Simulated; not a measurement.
# Sb2, PBE0: a self-consistent calculation at fixed positions

Program: an electronic-structure code (development build), plane waves with its own PAW datasets. The cell matches entry 9013464 of the Crystallography Open Database, at 1.042 times its volume per atom.

## Input

Lengths are in Å, energies in eV and positions fractional. Keys for the starting density, mixing and convergence are left out.

```yaml
crystal:
  lattice:
    - [4.35910202, 0.0, 0.0]
    - [-2.17955101, 3.77509692, 0.0]
    - [0.0, 0.0, 11.40747446]
  atoms:
    - { symbol: Sb, position: [0.33333, 0.66667, 0.25] }
    - { symbol: Sb, position: [0.66666, 0.33333, 0.75] }
kpoints:
  mp_grid: { grid: [3, 3, 1], shift: [0, 0, 0] }
magnetization:
  spin_polarized: false
scf:
  occupations: { method: fermi_dirac, width: 0.057 }
hamiltonian:
  pseudopotentials: { kind: paw }
  xc: pbe0
basis:
  ecutwfc: 420
```

## Result

The hybrid ran on the mesh above. Its free energy and density were then corrected to a 5×5×2 mesh, by adding the change that a PBE run showed between the two meshes.

- Free energy: -12969.9147 eV per cell, -6484.9573 eV per atom (its zero depends on the PAW datasets)
- Valence electrons: 30
- k-points at the start of the run: 3
- Spin: not polarised

Electrons near each atom are the smooth valence density's integral over a sphere (radii in Å: Sb 1.40). The spheres may overlap, only waves up to 11 Å⁻¹ are summed, and the values aren't ionic charges.

| Atom | Electrons |
|---|---|
| Sb 1 | 12.67 |
| Sb 2 | 12.67 |

Long-wave Fourier components of the smooth valence density, as its integral over the cell times exp(-iG·r), in electrons:

| h k l | d, Å | Re | Im |
|---|---|---|---|
| 0 0 2 | 5.704 | -24.9 | 0.00 |
| 0 1 0 | 3.775 | -10.3 | 0.00 |
| 1 0 0 | 3.775 | -10.3 | 0.00 |
| 1 -1 0 | 3.775 | -10.3 | 0.00 |
| 0 1 1 | 3.584 | 17.2 | 0.00 |
| 0 1 -1 | 3.584 | -17.2 | 0.00 |
| 1 0 1 | 3.584 | -17.2 | 0.00 |
| 1 0 -1 | 3.584 | 17.2 | 0.00 |
| 1 -1 1 | 3.584 | 17.2 | 0.00 |
| 1 -1 -1 | 3.584 | -17.2 | 0.00 |
| 0 1 2 | 3.148 | 9.09 | 0.00 |
| 0 1 -2 | 3.148 | 9.09 | 0.00 |
| 1 0 2 | 3.148 | 9.09 | 0.00 |
| 1 0 -2 | 3.148 | 9.09 | 0.00 |

This state isn't known to be the ground state.
